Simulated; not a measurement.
# Ce3Ge, PBE: a self-consistent calculation at fixed positions

Program: an electronic-structure code (development build), plane waves with its own PAW datasets. The cell is a known structure type with other elements put in, then strained and with its atoms displaced. It was generated, and needn't be a real material.

## Input

Lengths are in Å, energies in eV and positions fractional. Keys for the starting density, mixing and convergence are left out.

```yaml
crystal:
  lattice:
    - [4.955882, -0.002048, -0.027266]
    - [-0.002048, 4.980803, 0.009011]
    - [-0.027266, 0.009011, 4.867845]
  atoms:
    - { symbol: Ce, position: [0.996271, 0.50345, 0.441446] }
    - { symbol: Ce, position: [0.483926, 0.99189, 0.507811] }
    - { symbol: Ce, position: [0.463572, 0.495572, 0.006405] }
    - { symbol: Ge, position: [0.930788, 0.014136, 0.040031] }
kpoints:
  mp_grid: { grid: [4, 4, 4], shift: [0.5, 0.5, 0.5] }
magnetization:
  spin_polarized: true
scf:
  occupations: { method: fermi_dirac, width: 0.0637 }
hamiltonian:
  pseudopotentials: { kind: paw }
  xc: pbe
basis:
  ecutwfc: 420
```

## Result

- Free energy: -24022.7258 eV per cell, -6005.6815 eV per atom (its zero depends on the PAW datasets)
- Energy extrapolated to zero smearing: -24022.6355 eV per cell
- Valence electrons: 50
- k-points at the start of the run: 32
- Spin: collinear
- Total spin moment of the cell: about 3.6 μB

Electrons near each atom are the smooth valence density's integral over a sphere (radii in Å: Ce 1.40, Ge 1.40). The spheres may overlap, only waves up to 11 Å⁻¹ are summed, and the values aren't ionic charges. The spin moments are the program's own, from other spheres that don't overlap.

| Atom | Electrons | Spin moment, μB |
|---|---|---|
| Ce 1 | 9.44 | 0.97 |
| Ce 2 | 9.40 | 0.97 |
| Ce 3 | 9.43 | 0.99 |
| Ge 4 | 12.77 | -0.04 |

Long-wave Fourier components of the smooth valence density, as the integral over the cell of the density times exp(-iG·r), in electrons:

| h k l | d, Å | Re | Im |
|---|---|---|---|
| 0 1 0 | 4.981 | 3.76 | -0.71 |
| 1 0 0 | 4.956 | 2.96 | 2.58 |
| 0 0 1 | 4.868 | 4.05 | -5.89 |
| 1 -1 0 | 3.514 | 3.33 | 5.92 |
| 1 1 0 | 3.512 | 4.11 | 4.19 |
| 1 0 -1 | 3.492 | 2.98 | 7.94 |
| 0 1 1 | 3.488 | 3.92 | -1.48 |
| 0 1 -1 | 3.475 | 4.35 | -1.45 |
| 1 0 1 | 3.454 | 5.22 | -1.00 |
| 1 -1 -1 | 2.864 | 18.9 | 6.64 |
| 1 1 -1 | 2.855 | 19.6 | 5.82 |
| 1 1 1 | 2.841 | 21.2 | 3.68 |
| 1 -1 1 | 2.835 | 20.9 | 4.81 |
| 0 2 0 | 2.490 | 17.7 | -1.16 |

This state isn't known to be the ground state. An open f shell has many self-consistent states, and a run often ends in a higher one.
